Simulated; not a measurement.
# ReO8P2Cs, PBE: a self-consistent calculation at fixed positions

Program: an electronic-structure code (development build), plane waves with its own PAW datasets. The cell is a known structure type with other elements put in, then strained and with its atoms displaced. It was generated, and needn't be a real material.

## Input

Lengths are in Å, energies in eV and positions fractional. Keys for the starting density, mixing and convergence are left out.

```yaml
crystal:
  lattice:
    - [4.384453, 2.638781, 0.00704]
    - [4.381735, -2.634268, 0.0092]
    - [0.483179, 0.003902, -8.912767]
  atoms:
    - { symbol: Re, position: [0.017892, 0.98554, 0.504043] }
    - { symbol: O, position: [0.764847, 0.797773, 0.57311] }
    - { symbol: O, position: [0.214316, 0.227892, 0.424122] }
    - { symbol: O, position: [0.697789, 0.704578, 0.843353] }
    - { symbol: O, position: [0.304884, 0.321527, 0.13836] }
    - { symbol: O, position: [0.312546, 0.819734, 0.634511] }
    - { symbol: O, position: [0.206288, 0.689722, 0.356928] }
    - { symbol: O, position: [0.686246, 0.231978, 0.355218] }
    - { symbol: O, position: [0.794156, 0.315995, 0.648135] }
    - { symbol: P, position: [0.652944, 0.630672, 0.67341] }
    - { symbol: P, position: [0.355429, 0.34306, 0.309744] }
    - { symbol: Cs, position: [0.974235, 0.024761, 0.004301] }
kpoints:
  mp_grid: { grid: [4, 4, 2], shift: [0.0, 0.0, 0.5] }
magnetization:
  spin_polarized: false
scf:
  occupations: { method: fermi_dirac }
  lower_state_search: "off"
hamiltonian:
  pseudopotentials: { kind: paw }
  xc: pbe
basis:
  ecutwfc: 420
```

## Result

- Free energy: -22591.5543 eV per cell, -1882.6295 eV per atom (its zero depends on the PAW datasets)
- Energy extrapolated to zero smearing: -22591.4613 eV per cell
- Valence electrons: 82
- k-points at the start of the run: 16
- Spin: not polarised

Electrons near each atom are the smooth valence density's integral over a sphere (radii in Å: Re 1.40, O 0.95, P 1.39, Cs 1.40). The spheres may overlap, only waves up to 11 Å⁻¹ are summed, and the values aren't ionic charges.

| Atom | Electrons |
|---|---|
| Re 1 | 14.30 |
| O 2 | 5.98 |
| O 3 | 5.98 |
| O 4 | 5.70 |
| O 5 | 5.74 |
| O 6 | 5.98 |
| O 7 | 5.87 |
| O 8 | 5.86 |
| O 9 | 6.02 |
| P 10 | 9.85 |
| P 11 | 9.18 |
| Cs 12 | 6.69 |

Long-wave Fourier components of the smooth valence density, as its integral over the cell times exp(-iG·r), in electrons:

| h k l | d, Å | Re | Im |
|---|---|---|---|
| 0 0 1 | 8.914 | -27.3 | 0.12 |
| 1 0 0 | 4.519 | 9.65 | -0.04 |
| 0 1 0 | 4.515 | 9.81 | -0.41 |
| 0 0 2 | 4.457 | 11.1 | -1.38 |
| 1 1 0 | 4.377 | 12.8 | -0.85 |
| 1 0 1 | 4.076 | -23.7 | 1.55 |
| 0 1 1 | 4.071 | -23.8 | -0.22 |
| 1 1 1 | 4.013 | 6.80 | 0.72 |
| 1 0 -1 | 3.986 | 9.61 | 1.37 |
| 0 1 -1 | 3.986 | 7.97 | -3.69 |
| 1 1 -1 | 3.850 | -28.2 | 3.28 |
| 1 0 2 | 3.218 | 16.1 | -1.79 |
| 0 1 2 | 3.214 | 17.1 | -0.92 |
| 1 1 2 | 3.208 | 1.17 | 0.18 |

This state isn't known to be the ground state.
